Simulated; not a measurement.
# F6LaSn, r2SCAN: a self-consistent calculation at fixed positions

Program: an electronic-structure code (development build), plane waves with its own PAW datasets. The cell is a known structure type with other elements put in, at an estimated volume. It was generated, and needn't be a real material.

## Input

Lengths are in Å, energies in eV and positions fractional. Keys for the starting density, mixing and convergence are left out.

```yaml
crystal:
  lattice:
    - [5.5606, 0.0, 0.0]
    - [-2.7803, 4.815628, 0.0]
    - [-2.7803, 1.605209, 4.946159]
  atoms:
    - { symbol: F, position: [0.421, 0.981, 0.249] }
    - { symbol: F, position: [0.019, 0.191, 0.249] }
    - { symbol: F, position: [0.809, 0.579, 0.249] }
    - { symbol: F, position: [0.579, 0.019, 0.751] }
    - { symbol: F, position: [0.981, 0.809, 0.751] }
    - { symbol: F, position: [0.191, 0.421, 0.751] }
    - { symbol: La, position: [0.5, 0.5, 0.5] }
    - { symbol: Sn, position: [0.0, 0.0, 0.0] }
kpoints:
  mp_grid: { grid: [4, 4, 4], shift: [0.0, 0.0, 0.5] }
magnetization:
  spin_polarized: false
scf:
  occupations: { method: fermi_dirac }
  lower_state_search: "off"
hamiltonian:
  pseudopotentials: { kind: paw }
  xc: r2scan
basis:
  ecutwfc: 500
```

## Result

- Free energy: -17169.8811 eV per cell, -2146.2351 eV per atom (its zero depends on the PAW datasets)
- Energy extrapolated to zero smearing: -17169.8276 eV per cell
- Valence electrons: 67
- k-points at the start of the run: 12
- Spin: not polarised

Electrons near each atom are the smooth valence density's integral over a sphere (radii in Å: F 0.96, La 1.40, Sn 1.40). The spheres may overlap, only waves up to 11 Å⁻¹ are summed, and the values aren't ionic charges.

| Atom | Electrons |
|---|---|
| F 1 | 6.72 |
| F 2 | 6.72 |
| F 3 | 6.72 |
| F 4 | 6.72 |
| F 5 | 6.72 |
| F 6 | 6.72 |
| La 7 | 7.92 |
| Sn 8 | 12.28 |

Long-wave Fourier components of the smooth valence density, as its integral over the cell times exp(-iG·r), in electrons:

| h k l | d, Å | Re | Im |
|---|---|---|---|
| 0 0 1 | 4.946 | 4.09 | 0.00 |
| 0 1 0 | 4.580 | 10.1 | 0.00 |
| 1 0 0 | 4.580 | 10.1 | 0.00 |
| 1 -1 -1 | 4.580 | 10.1 | 0.00 |
| 0 1 1 | 4.039 | 11.4 | 0.00 |
| 1 0 -1 | 4.039 | 11.4 | 0.00 |
| 1 -1 0 | 4.039 | 11.4 | 0.00 |
| 0 1 -1 | 2.939 | 15.5 | 0.00 |
| 1 0 1 | 2.939 | 15.5 | 0.00 |
| 1 -1 -2 | 2.939 | 15.5 | 0.00 |
| 1 1 0 | 2.780 | -2.97 | 0.00 |
| 1 -2 -1 | 2.780 | -2.97 | 0.00 |
| 2 -1 -1 | 2.780 | -2.97 | 0.00 |
| 0 1 2 | 2.526 | -0.78 | 0.00 |

This state isn't known to be the ground state.
